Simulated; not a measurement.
# Fe4Y2Si4, a composed functional: a self-consistent calculation at fixed positions

Program: an electronic-structure code (development build), plane waves with its own PAW datasets. The cell is a known structure type with other elements put in, at an estimated volume. It was generated, and needn't be a real material.

## Input

Lengths are in Å, energies in eV and positions fractional. Keys for the starting density, mixing and convergence are left out.

```yaml
crystal:
  lattice:
    - [4.03451, 0.0, 0.0]
    - [0.0, 4.03451, 0.0]
    - [0.0, 0.0, 9.630509]
  atoms:
    - { symbol: Fe, position: [0.75, 0.25, 0.0] }
    - { symbol: Fe, position: [0.25, 0.75, 0.0] }
    - { symbol: Fe, position: [0.25, 0.25, 0.626] }
    - { symbol: Fe, position: [0.75, 0.75, 0.374] }
    - { symbol: "Y", position: [0.25, 0.25, 0.252] }
    - { symbol: "Y", position: [0.75, 0.75, 0.748] }
    - { symbol: Si, position: [0.75, 0.25, 0.5] }
    - { symbol: Si, position: [0.25, 0.75, 0.5] }
    - { symbol: Si, position: [0.25, 0.25, 0.867] }
    - { symbol: Si, position: [0.75, 0.75, 0.133] }
kpoints:
  mp_grid: { grid: [3, 3, 1], shift: [0, 0, 0] }
magnetization:
  spin_polarized: false
scf:
  occupations: { method: fermi_dirac }
hamiltonian:
  pseudopotentials: { kind: paw }
  xc:
    exchange: pbe
    correlation: pbe
    exx: { coeff: 0.403, omega: 0.274 }
basis:
  ecutwfc: 420
```

## Result

The hybrid ran on the mesh above. Its free energy and density were then corrected to a 5×5×2 mesh, by adding the change that a PBE run showed between the two meshes.

- Free energy: -28160.7504 eV per cell, -2816.0750 eV per atom (its zero depends on the PAW datasets)
- Valence electrons: 102
- k-points at the start of the run: 3
- Spin: not polarised

Electrons near each atom are the smooth valence density's integral over a sphere (radii in Å: Fe 1.40, Y 1.40, Si 1.40). The spheres may overlap, only waves up to 11 Å⁻¹ are summed, and the values aren't ionic charges.

| Atom | Electrons |
|---|---|
| Fe 1 | 15.89 |
| Fe 2 | 15.89 |
| Fe 3 | 16.19 |
| Fe 4 | 16.19 |
| Y 5 | 8.82 |
| Y 6 | 8.82 |
| Si 7 | 3.65 |
| Si 8 | 3.65 |
| Si 9 | 3.72 |
| Si 10 | 3.72 |

Long-wave Fourier components of the smooth valence density, as the integral over the cell of the density times exp(-iG·r), in electrons:

| h k l | d, Å | Re | Im |
|---|---|---|---|
| 0 0 1 | 9.630 | 6.66 | 0.00 |
| 0 0 2 | 4.815 | 16.2 | 0.00 |
| 0 1 1 | 3.721 | 7.92 | 0.00 |
| 0 1 -1 | 3.721 | -7.92 | 0.00 |
| 1 0 1 | 3.721 | 7.92 | 0.00 |
| 1 0 -1 | 3.721 | -7.92 | 0.00 |
| 0 0 3 | 3.210 | 36.9 | 0.00 |
| 0 1 2 | 3.092 | -20.8 | 0.00 |
| 0 1 -2 | 3.092 | 20.8 | 0.00 |
| 1 0 2 | 3.092 | -20.8 | 0.00 |
| 1 0 -2 | 3.092 | 20.8 | 0.00 |
| 1 1 0 | 2.853 | -9.99 | 0.00 |
| 1 -1 0 | 2.853 | 9.99 | 0.00 |
| 1 1 1 | 2.735 | 34.4 | 0.00 |

This state isn't known to be the ground state. Spin polarisation was switched off, and a magnetic state may lie much lower.
